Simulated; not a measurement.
# Ge6Pd4, a composed functional: a self-consistent calculation at fixed positions

Program: an electronic-structure code (development build), plane waves with its own PAW datasets. The cell is a known structure type with other elements put in, at an estimated volume. It was generated, and needn't be a real material.

## Input

Lengths are in Å, energies in eV and positions fractional. Keys for the starting density, mixing and convergence are left out.

```yaml
crystal:
  lattice:
    - [1.98094221, 3.43108896, 0.0]
    - [-1.98094221, 3.43108896, 0.0]
    - [0.0, 0.0, 11.84725995]
  atoms:
    - { symbol: Ge, position: [0.0, 0.0, 0.25] }
    - { symbol: Ge, position: [0.0, 0.0, 0.75] }
    - { symbol: Pd, position: [0.3333, 0.3334, 0.143] }
    - { symbol: Pd, position: [0.6666, 0.6667, 0.643] }
    - { symbol: Pd, position: [0.3333, 0.3334, 0.357] }
    - { symbol: Pd, position: [0.6667, 0.6667, 0.857] }
    - { symbol: Ge, position: [0.3333, 0.3334, 0.93] }
    - { symbol: Ge, position: [0.6666, 0.6667, 0.43] }
    - { symbol: Ge, position: [0.3333, 0.3334, 0.57] }
    - { symbol: Ge, position: [0.6667, 0.6667, 0.07] }
kpoints:
  mp_grid: { grid: [5, 5, 2], shift: [0.0, 0.0, 0.5] }
magnetization:
  spin_polarized: false
scf:
  occupations: { method: fermi_dirac }
  lower_state_search: "off"
hamiltonian:
  pseudopotentials: { kind: paw }
  xc: { exchange: { rpw86: 0.48, pbe: 0.52 }, correlation: pbe }
basis:
  ecutwfc: 420
```

## Result

- Free energy: -53838.7615 eV per cell, -5383.8762 eV per atom (its zero depends on the PAW datasets)
- Energy extrapolated to zero smearing: -53838.7034 eV per cell
- Valence electrons: 156
- k-points at the start of the run: 15
- Spin: not polarised

Electrons near each atom are the smooth valence density's integral over a sphere (radii in Å: Ge 1.40, Pd 1.40). The spheres may overlap, only waves up to 11 Å⁻¹ are summed, and the values aren't ionic charges.

| Atom | Electrons |
|---|---|
| Ge 1 | 13.03 |
| Ge 2 | 13.03 |
| Pd 3 | 17.83 |
| Pd 4 | 17.83 |
| Pd 5 | 17.83 |
| Pd 6 | 17.83 |
| Ge 7 | 13.17 |
| Ge 8 | 13.17 |
| Ge 9 | 13.17 |
| Ge 10 | 13.17 |

Long-wave Fourier components of the smooth valence density, as its integral over the cell times exp(-iG·r), in electrons:

| h k l | d, Å | Re | Im |
|---|---|---|---|
| 0 0 2 | 5.924 | -7.44 | 0.00 |
| 0 1 0 | 3.431 | -25.7 | 0.01 |
| 1 1 0 | 3.431 | -25.6 | 0.01 |
| 1 0 0 | 3.431 | -25.6 | -0.01 |
| 0 1 1 | 3.296 | -18.8 | 0.01 |
| 0 1 -1 | 3.296 | 18.8 | -0.01 |
| 1 1 1 | 3.296 | 18.8 | 0.00 |
| 1 1 -1 | 3.296 | -18.8 | 0.01 |
| 1 0 1 | 3.296 | -18.8 | 0.00 |
| 1 0 -1 | 3.296 | 18.8 | 0.01 |
| 0 1 2 | 2.969 | -26.2 | 0.00 |
| 0 1 -2 | 2.969 | -26.2 | 0.00 |
| 1 0 2 | 2.969 | -26.2 | 0.00 |
| 1 0 -2 | 2.969 | -26.2 | 0.00 |

This state isn't known to be the ground state.
